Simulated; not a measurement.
# B6Rh3Er2, a composed functional +U: a self-consistent calculation at fixed positions

Program: an electronic-structure code (development build), plane waves with its own PAW datasets. The cell is a known structure type with other elements put in, at an estimated volume. It was generated, and needn't be a real material.

## Input

Lengths are in Å, energies in eV and positions fractional. Keys for the starting density, mixing and convergence are left out.

```yaml
crystal:
  lattice:
    - [3.925101, 4.39962, 0.0]
    - [3.925101, -4.39962, 0.0]
    - [0.0, 0.0, -3.529074]
  atoms:
    - { symbol: B, position: [0.326, 0.326, 0.5] }
    - { symbol: B, position: [0.674, 0.674, 0.5] }
    - { symbol: Rh, position: [0.0, 0.0, 0.5] }
    - { symbol: B, position: [0.391, 0.077, 0.5] }
    - { symbol: B, position: [0.609, 0.923, 0.5] }
    - { symbol: B, position: [0.077, 0.391, 0.5] }
    - { symbol: B, position: [0.923, 0.609, 0.5] }
    - { symbol: Rh, position: [0.2246, 0.2246, 0.0] }
    - { symbol: Rh, position: [0.7754, 0.7754, 0.0] }
    - { symbol: Er, position: [0.2728, 0.7272, 0.0] }
    - { symbol: Er, position: [0.7272, 0.2728, 0.0] }
kpoints:
  mp_grid: { grid: [3, 3, 5], shift: [0.0, 0.0, 0.0] }
magnetization:
  spin_polarized: false
scf:
  occupations: { method: fermi_dirac }
hamiltonian:
  pseudopotentials: { kind: paw }
  xc: { exchange: rpw86, correlation: pbe }
  hubbard:
    projectors: all-electron-ortho-atomic
    sites: [{ species: Er, l: f, u: 7.32, j: 0.93 }]
basis:
  ecutwfc: 420
```

## Result

- Free energy: -44594.6206 eV per cell, -4054.0564 eV per atom (its zero depends on the PAW datasets)
- Energy extrapolated to zero smearing: -44594.5469 eV per cell
- Valence electrons: 113
- k-points at the start of the run: 12
- Spin: not polarised

Electrons near each atom are the smooth valence density's integral over a sphere (radii in Å: B 1.15, Rh 1.40, Er 1.40). The spheres may overlap, only waves up to 11 Å⁻¹ are summed, and the values aren't ionic charges.

| Atom | Electrons |
|---|---|
| B 1 | 3.96 |
| B 2 | 3.96 |
| Rh 3 | 16.84 |
| B 4 | 3.50 |
| B 5 | 3.50 |
| B 6 | 3.50 |
| B 7 | 3.50 |
| Rh 8 | 17.21 |
| Rh 9 | 17.21 |
| Er 10 | 20.23 |
| Er 11 | 20.23 |

Eigenvalues of the Hubbard occupation matrices (for one spin):

- Er 10 4f: 0.01 0.93 0.97 0.99 0.99 1.00 1.00
- Er 11 4f: 0.01 0.93 0.97 0.99 0.99 1.00 1.00

Long-wave Fourier components of the smooth valence density, as its integral over the cell times exp(-iG·r), in electrons:

| h k l | d, Å | Re | Im |
|---|---|---|---|
| 0 1 0 | 5.858 | 12.4 | 0.00 |
| 1 0 0 | 5.858 | 12.4 | 0.00 |
| 1 -1 0 | 4.400 | 7.51 | 0.00 |
| 1 1 0 | 3.925 | 12.4 | 0.00 |
| 0 0 1 | 3.529 | 33.6 | 0.00 |
| 0 1 1 | 3.023 | -10.5 | 0.00 |
| 0 1 -1 | 3.023 | -10.5 | 0.00 |
| 1 0 1 | 3.023 | -10.5 | 0.00 |
| 1 0 -1 | 3.023 | -10.5 | 0.00 |
| 0 2 0 | 2.929 | -36.5 | 0.00 |
| 2 0 0 | 2.929 | -36.5 | 0.00 |
| 1 -1 1 | 2.753 | -17.0 | 0.00 |
| 1 -1 -1 | 2.753 | -17.0 | 0.00 |
| 1 -2 0 | 2.748 | 22.8 | 0.00 |

This state isn't known to be the ground state.
